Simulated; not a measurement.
# CaSn3, PBE: a self-consistent calculation at fixed positions

Program: an electronic-structure code (development build), plane waves with its own PAW datasets. The cell is strained, with displaced atoms. It was generated, and needn't be a real material.

## Input

Lengths are in Å, energies in eV and positions fractional. Keys for the starting density, mixing and convergence are left out.

```yaml
crystal:
  lattice:
    - [4.796194, 0.002825, 0.183189]
    - [0.002825, 4.647524, 0.117998]
    - [0.183189, 0.117998, 4.795653]
  atoms:
    - { symbol: Ca, position: [0.989599, 0.881233, 0.059418] }
    - { symbol: Sn, position: [0.005129, 0.469035, 0.487206] }
    - { symbol: Sn, position: [0.517644, 0.915842, 0.545201] }
    - { symbol: Sn, position: [0.442235, 0.464998, 0.053502] }
kpoints:
  mp_grid: { grid: [4, 4, 4], shift: [0.0, 0.5, 0.0] }
magnetization:
  spin_polarized: false
scf:
  occupations: { method: fermi_dirac }
  lower_state_search: "off"
hamiltonian:
  pseudopotentials: { kind: paw }
  xc: pbe
basis:
  ecutwfc: 420
```

## Result

- Free energy: -19890.0064 eV per cell, -4972.5016 eV per atom (its zero depends on the PAW datasets)
- Energy extrapolated to zero smearing: -19889.9771 eV per cell
- Valence electrons: 52
- k-points at the start of the run: 32
- Spin: not polarised

Electrons near each atom are the smooth valence density's integral over a sphere (radii in Å: Ca 1.40, Sn 1.40). The spheres may overlap, only waves up to 11 Å⁻¹ are summed, and the values aren't ionic charges.

| Atom | Electrons |
|---|---|
| Ca 1 | 8.59 |
| Sn 2 | 12.28 |
| Sn 3 | 12.20 |
| Sn 4 | 12.26 |

Long-wave Fourier components of the smooth valence density, as its integral over the cell times exp(-iG·r), in electrons:

| h k l | d, Å | Re | Im |
|---|---|---|---|
| 1 0 0 | 4.786 | -2.64 | -2.54 |
| 0 0 1 | 4.781 | -4.06 | -4.20 |
| 0 1 0 | 4.643 | -6.38 | 6.09 |
| 1 0 1 | 3.519 | -3.94 | -6.18 |
| 0 1 1 | 3.417 | -3.27 | 3.58 |
| 1 -1 0 | 3.335 | -2.34 | 4.70 |
| 1 1 0 | 3.330 | -5.30 | 4.26 |
| 1 0 -1 | 3.260 | -1.42 | -0.60 |
| 0 1 -1 | 3.251 | -2.25 | -4.57 |
| 1 1 1 | 2.854 | 27.7 | 7.11 |
| 1 -1 1 | 2.758 | 21.9 | -13.0 |
| 1 -1 -1 | 2.713 | 25.4 | -2.96 |
| 1 1 -1 | 2.625 | 18.8 | 15.4 |
| 2 0 0 | 2.393 | 22.1 | 3.02 |

This state isn't known to be the ground state.
